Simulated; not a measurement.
# Hg2Cl8PdRb2, PBE: a self-consistent calculation at fixed positions

Program: an electronic-structure code (development build), plane waves with its own PAW datasets. The cell is strained, with displaced atoms. It was generated, and needn't be a real material.

## Input

Lengths are in Å, energies in eV and positions fractional. Keys for the starting density, mixing and convergence are left out.

```yaml
crystal:
  lattice:
    - [5.643464, 3.329337, 0.035047]
    - [5.625846, -3.299758, 0.065412]
    - [3.223454, 0.049836, -8.932316]
  atoms:
    - { symbol: Hg, position: [0.136344, 0.146019, 0.597806] }
    - { symbol: Hg, position: [0.874281, 0.858052, 0.405406] }
    - { symbol: Cl, position: [0.916156, 0.935583, 0.69524] }
    - { symbol: Cl, position: [0.068887, 0.081848, 0.32797] }
    - { symbol: Cl, position: [0.909825, 0.360361, 0.860441] }
    - { symbol: Cl, position: [0.630506, 0.114329, 0.124908] }
    - { symbol: Cl, position: [0.099077, 0.634341, 0.139798] }
    - { symbol: Cl, position: [0.376993, 0.90158, 0.867471] }
    - { symbol: Pd, position: [0.007963, 0.006642, 0.002935] }
    - { symbol: Rb, position: [0.383019, 0.365792, 0.830029] }
    - { symbol: Rb, position: [0.60413, 0.619068, 0.169343] }
    - { symbol: Cl, position: [0.334192, 0.344285, 0.497544] }
    - { symbol: Cl, position: [0.67929, 0.646302, 0.490797] }
kpoints:
  mp_grid: { grid: [3, 3, 2], shift: [0.5, 0.0, 0.5] }
magnetization:
  spin_polarized: false
scf:
  occupations: { method: fermi_dirac }
  lower_state_search: "off"
hamiltonian:
  pseudopotentials: { kind: paw }
  xc: pbe
basis:
  ecutwfc: 420
```

## Result

- Free energy: -49782.3672 eV per cell, -3829.4129 eV per atom (its zero depends on the PAW datasets)
- Energy extrapolated to zero smearing: -49782.3672 eV per cell
- Valence electrons: 132
- k-points at the start of the run: 9
- Spin: not polarised

Electrons near each atom are the smooth valence density's integral over a sphere (radii in Å: Hg 1.40, Cl 1.28, Pd 1.40, Rb 1.40). The spheres may overlap, only waves up to 11 Å⁻¹ are summed, and the values aren't ionic charges.

| Atom | Electrons |
|---|---|
| Hg 1 | 18.82 |
| Hg 2 | 18.80 |
| Cl 3 | 6.27 |
| Cl 4 | 6.31 |
| Cl 5 | 6.34 |
| Cl 6 | 6.30 |
| Cl 7 | 6.28 |
| Cl 8 | 6.31 |
| Pd 9 | 17.64 |
| Rb 10 | 7.48 |
| Rb 11 | 7.47 |
| Cl 12 | 6.42 |
| Cl 13 | 6.36 |

Long-wave Fourier components of the smooth valence density, as its integral over the cell times exp(-iG·r), in electrons:

| h k l | d, Å | Re | Im |
|---|---|---|---|
| 0 0 1 | 8.960 | -6.93 | 0.14 |
| 1 0 0 | 5.630 | 34.6 | -1.34 |
| 0 1 0 | 5.621 | 32.3 | -2.72 |
| 1 1 1 | 5.429 | 36.6 | -3.46 |
| 1 1 0 | 5.317 | 10.3 | -0.92 |
| 1 0 1 | 5.217 | 11.2 | -0.58 |
| 0 1 1 | 5.166 | 18.0 | 0.86 |
| 0 0 2 | 4.480 | 20.3 | 0.94 |
| 0 1 -1 | 4.439 | -21.2 | -1.76 |
| 1 0 -1 | 4.417 | -22.7 | -0.25 |
| 1 1 2 | 4.174 | -8.47 | -1.72 |
| 1 1 -1 | 4.025 | 4.66 | 1.25 |
| 1 0 2 | 3.868 | 4.17 | 0.42 |
| 0 1 2 | 3.829 | 2.73 | 0.03 |

This state isn't known to be the ground state.
